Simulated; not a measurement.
# Y2Ni2Ga4, PBE0: a self-consistent calculation at fixed positions

Program: an electronic-structure code (development build), plane waves with its own PAW datasets. The cell is a known structure type with other elements put in, then strained and with its atoms displaced. It was generated, and needn't be a real material.

## Input

Lengths are in Å, energies in eV and positions fractional. Keys for the starting density, mixing and convergence are left out.

```yaml
crystal:
  lattice:
    - [4.024854, 0.095328, 0.020064]
    - [1.89069, -5.146065, -0.154356]
    - [-0.034409, -0.220768, -7.040653]
  atoms:
    - { symbol: "Y", position: [0.438333, 0.137219, 0.252861] }
    - { symbol: "Y", position: [0.552248, 0.888349, 0.753162] }
    - { symbol: Ni, position: [0.280654, 0.450114, 0.740615] }
    - { symbol: Ni, position: [0.703427, 0.574303, 0.246935] }
    - { symbol: Ga, position: [0.163406, 0.674966, 0.440052] }
    - { symbol: Ga, position: [0.832397, 0.326083, 0.946463] }
    - { symbol: Ga, position: [0.830104, 0.308697, 0.5706] }
    - { symbol: Ga, position: [0.150545, 0.693889, 0.055468] }
kpoints:
  mp_grid: { grid: [3, 2, 2], shift: [0, 0, 0] }
magnetization:
  spin_polarized: false
scf:
  occupations: { method: methfessel_paxton, width: 0.0483 }
hamiltonian:
  pseudopotentials: { kind: paw }
  xc: pbe0
basis:
  ecutwfc: 420
```

## Result

The hybrid ran on the mesh above. Its free energy and density were then corrected to a 5×4×3 mesh, by adding the change that a PBE run showed between the two meshes.

- Free energy: -34516.4669 eV per cell, -4314.5584 eV per atom (its zero depends on the PAW datasets)
- Valence electrons: 110
- k-points at the start of the run: 8
- Spin: not polarised

Electrons near each atom are the smooth valence density's integral over a sphere (radii in Å: Y 1.40, Ni 1.38, Ga 1.40). The spheres may overlap, only waves up to 11 Å⁻¹ are summed, and the values aren't ionic charges.

| Atom | Electrons |
|---|---|
| Y 1 | 8.79 |
| Y 2 | 8.79 |
| Ni 3 | 17.92 |
| Ni 4 | 17.91 |
| Ga 5 | 12.14 |
| Ga 6 | 12.13 |
| Ga 7 | 12.12 |
| Ga 8 | 12.11 |

Long-wave Fourier components of the smooth valence density, as its integral over the cell times exp(-iG·r), in electrons:

| h k l | d, Å | Re | Im |
|---|---|---|---|
| 0 0 1 | 7.030 | -0.04 | 0.58 |
| 0 1 0 | 5.182 | -36.9 | 1.48 |
| 0 1 1 | 4.302 | 16.5 | 0.95 |
| 0 1 -1 | 4.052 | -15.4 | 1.51 |
| 1 0 0 | 3.809 | 1.65 | 0.09 |
| 1 1 0 | 3.691 | 6.88 | 1.47 |
| 0 0 2 | 3.515 | -12.8 | -2.94 |
| 1 0 -1 | 3.393 | -10.8 | 0.69 |
| 1 0 1 | 3.308 | 12.8 | 2.86 |
| 1 1 1 | 3.289 | -12.4 | -1.07 |
| 1 1 -1 | 3.248 | 11.8 | -3.46 |
| 0 1 2 | 2.997 | 5.26 | 0.81 |
| 0 1 -2 | 2.828 | 9.06 | -1.97 |
| 1 -1 0 | 2.683 | -22.2 | 0.11 |

This state isn't known to be the ground state.
